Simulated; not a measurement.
# Cu2Tm, PBE: a self-consistent calculation at fixed positions

Program: an electronic-structure code (development build), plane waves with its own PAW datasets. The cell is a known structure type with other elements put in, at an estimated volume. It was generated, and needn't be a real material.

## Input

Lengths are in Å, energies in eV and positions fractional. Keys for the starting density, mixing and convergence are left out.

```yaml
crystal:
  lattice:
    - [0.0, 3.90062875, 0.0]
    - [3.90062875, 0.0, 0.0]
    - [1.95031437, 1.95031437, -4.54435793]
  atoms:
    - { symbol: Cu, position: [0.75, 0.25, 0.5] }
    - { symbol: Cu, position: [0.25, 0.75, 0.5] }
    - { symbol: Tm, position: [0.0, 0.0, 0.0] }
kpoints:
  mp_grid: { grid: [5, 5, 4], shift: [0.0, 0.0, 0.0] }
magnetization:
  spin_polarized: true
scf:
  occupations: { method: fermi_dirac }
hamiltonian:
  pseudopotentials: { kind: paw }
  xc: pbe
basis:
  ecutwfc: 420
```

## Result

- Free energy: -26161.5256 eV per cell, -8720.5085 eV per atom (its zero depends on the PAW datasets)
- Energy extrapolated to zero smearing: -26161.3940 eV per cell
- Valence electrons: 61
- k-points at the start of the run: 51 (the crystal's symmetry wasn't imposed)
- Spin: collinear
- Total spin moment of the cell: about 1.3 μB

Electrons near each atom are the smooth valence density's integral over a sphere (radii in Å: Cu 1.40, Tm 1.40). The spheres may overlap, only waves up to 11 Å⁻¹ are summed, and the values aren't ionic charges. The spin moments are the program's own, from other spheres that don't overlap.

| Atom | Electrons | Spin moment, μB |
|---|---|---|
| Cu 1 | 18.36 | 0.00 |
| Cu 2 | 18.36 | 0.00 |
| Tm 3 | 20.82 | 1.33 |

Long-wave Fourier components of the smooth valence density, as the integral over the cell of the density times exp(-iG·r), in electrons:

| h k l | d, Å | Re | Im |
|---|---|---|---|
| 0 0 1 | 4.544 | -14.7 | 0.00 |
| 0 1 0 | 3.584 | 17.2 | 0.00 |
| 1 0 0 | 3.584 | 17.2 | 0.00 |
| 0 1 1 | 3.584 | 17.2 | 0.00 |
| 1 0 1 | 3.584 | 17.2 | 0.00 |
| 1 1 1 | 2.758 | -12.8 | 0.00 |
| 1 -1 0 | 2.758 | -12.8 | 0.00 |
| 0 1 -1 | 2.393 | 13.6 | 0.00 |
| 1 0 -1 | 2.393 | 13.6 | 0.00 |
| 0 1 2 | 2.393 | 13.6 | 0.00 |
| 1 0 2 | 2.393 | 13.6 | 0.00 |
| 1 1 0 | 2.358 | 39.0 | 0.00 |
| 1 -1 1 | 2.358 | 39.0 | 0.00 |
| 1 -1 -1 | 2.358 | 39.0 | 0.00 |

This state isn't known to be the ground state. An open f shell has many self-consistent states, and a run often ends in a higher one.
